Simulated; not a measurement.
# ZnAu2S4, r2SCAN: a self-consistent calculation at fixed positions

Program: an electronic-structure code (development build), plane waves with its own PAW datasets. The cell is a known structure type with other elements put in, then strained and with its atoms displaced. It was generated, and needn't be a real material.

## Input

Lengths are in Å, energies in eV and positions fractional. Keys for the starting density, mixing and convergence are left out.

```yaml
crystal:
  lattice:
    - [0.00608, 5.402162, 0.025929]
    - [5.436767, 0.00608, -0.029337]
    - [2.750478, 2.678442, -5.3471]
  atoms:
    - { symbol: Zn, position: [0.988226, 0.003937, 0.009862] }
    - { symbol: Au, position: [0.745168, 0.237166, 0.496649] }
    - { symbol: S, position: [0.376345, 0.376717, 0.75227] }
    - { symbol: S, position: [0.597448, 0.113509, 0.267545] }
    - { symbol: S, position: [0.883421, 0.886817, 0.741116] }
    - { symbol: S, position: [0.14184, 0.624553, 0.267584] }
    - { symbol: Au, position: [0.498699, 0.500357, 0.996976] }
kpoints:
  mp_grid: { grid: [4, 4, 4], shift: [0.0, 0.5, 0.5] }
magnetization:
  spin_polarized: false
scf:
  occupations: { method: fermi_dirac }
  lower_state_search: "off"
hamiltonian:
  pseudopotentials: { kind: paw }
  xc: r2scan
basis:
  ecutwfc: 500
```

## Result

- Free energy: -33275.1537 eV per cell, -4753.5934 eV per atom (its zero depends on the PAW datasets)
- Energy extrapolated to zero smearing: -33275.0749 eV per cell
- Valence electrons: 74
- k-points at the start of the run: 32
- Spin: not polarised

Electrons near each atom are the smooth valence density's integral over a sphere (radii in Å: Zn 1.40, Au 1.40, S 1.32). The spheres may overlap, only waves up to 11 Å⁻¹ are summed, and the values aren't ionic charges.

| Atom | Electrons |
|---|---|
| Zn 1 | 11.30 |
| Au 2 | 18.07 |
| S 3 | 5.37 |
| S 4 | 5.42 |
| S 5 | 5.39 |
| S 6 | 5.28 |
| Au 7 | 18.05 |

Long-wave Fourier components of the smooth valence density, as its integral over the cell times exp(-iG·r), in electrons:

| h k l | d, Å | Re | Im |
|---|---|---|---|
| 0 0 1 | 5.345 | 9.18 | -0.63 |
| 0 1 1 | 4.867 | -6.75 | 14.0 |
| 1 0 0 | 4.840 | -6.48 | 15.0 |
| 0 1 0 | 4.825 | -3.66 | -15.5 |
| 1 0 1 | 4.803 | -5.35 | -14.8 |
| 1 1 1 | 3.836 | 9.34 | -1.50 |
| 1 -1 0 | 3.828 | 9.32 | 1.88 |
| 1 -1 -1 | 3.133 | 33.1 | -10.6 |
| 1 1 2 | 3.118 | 31.5 | -9.07 |
| 1 1 0 | 3.115 | 32.6 | 12.6 |
| 1 -1 1 | 3.091 | 32.8 | 11.0 |
| 0 1 2 | 2.995 | -1.86 | -13.3 |
| 1 0 -1 | 2.988 | -2.80 | -10.8 |
| 0 1 -1 | 2.966 | -4.21 | 11.8 |

This state isn't known to be the ground state.
